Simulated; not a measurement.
# S4Hg3Ta, PBE: a self-consistent calculation at fixed positions

Program: an electronic-structure code (development build), plane waves with its own PAW datasets. The cell is a known structure type with other elements put in, at an estimated volume. It was generated, and needn't be a real material.

## Input

Lengths are in Å, energies in eV and positions fractional. Keys for the starting density, mixing and convergence are left out.

```yaml
crystal:
  lattice:
    - [-3.741899, 3.741899, 3.741899]
    - [3.741899, -3.741899, 3.741899]
    - [3.741899, 3.741899, -3.741899]
  atoms:
    - { symbol: S, position: [0.36, 0.36, 0.36] }
    - { symbol: S, position: [0.64, 0.0, 0.0] }
    - { symbol: S, position: [0.0, 0.0, 0.64] }
    - { symbol: S, position: [0.0, 0.64, 0.0] }
    - { symbol: Hg, position: [0.0, 0.5, 0.5] }
    - { symbol: Hg, position: [0.5, 0.0, 0.5] }
    - { symbol: Hg, position: [0.5, 0.5, 0.0] }
    - { symbol: Ta, position: [0.0, 0.0, 0.0] }
kpoints:
  mp_grid: { grid: [4, 4, 4], shift: [0.0, 0.0, 0.0] }
magnetization:
  spin_polarized: false
scf:
  occupations: { method: gaussian, width: 0.1095 }
  lower_state_search: "off"
hamiltonian:
  pseudopotentials: { kind: paw }
  xc: pbe
basis:
  ecutwfc: 420
```

## Result

- Free energy: -54981.8174 eV per cell, -6872.7272 eV per atom (its zero depends on the PAW datasets)
- Energy extrapolated to zero smearing: -54981.7751 eV per cell
- Valence electrons: 97
- k-points at the start of the run: 8
- Spin: not polarised

Electrons near each atom are the smooth valence density's integral over a sphere (radii in Å: S 1.32, Hg 1.40, Ta 1.40). The spheres may overlap, only waves up to 11 Å⁻¹ are summed, and the values aren't ionic charges.

| Atom | Electrons |
|---|---|
| S 1 | 5.24 |
| S 2 | 5.24 |
| S 3 | 5.24 |
| S 4 | 5.24 |
| Hg 5 | 18.38 |
| Hg 6 | 18.38 |
| Hg 7 | 18.38 |
| Ta 8 | 11.31 |

Long-wave Fourier components of the smooth valence density, as its integral over the cell times exp(-iG·r), in electrons:

| h k l | d, Å | Re | Im |
|---|---|---|---|
| 0 0 1 | 5.292 | -3.55 | 0.00 |
| 0 1 0 | 5.292 | -3.55 | 0.00 |
| 0 1 -1 | 5.292 | -3.55 | 0.00 |
| 1 0 0 | 5.292 | -3.55 | 0.00 |
| 1 0 -1 | 5.292 | -3.55 | 0.00 |
| 1 -1 0 | 5.292 | -3.55 | 0.00 |
| 1 1 -1 | 3.742 | 42.8 | 0.00 |
| 1 -1 1 | 3.742 | 42.8 | 0.00 |
| 1 -1 -1 | 3.742 | 42.8 | 0.00 |
| 0 1 1 | 3.055 | -7.35 | 6.86 |
| 0 1 -2 | 3.055 | -7.35 | 6.86 |
| 0 2 -1 | 3.055 | -7.35 | -6.86 |
| 1 0 1 | 3.055 | -7.35 | 6.86 |
| 1 0 -2 | 3.055 | -7.35 | 6.86 |

This state isn't known to be the ground state.
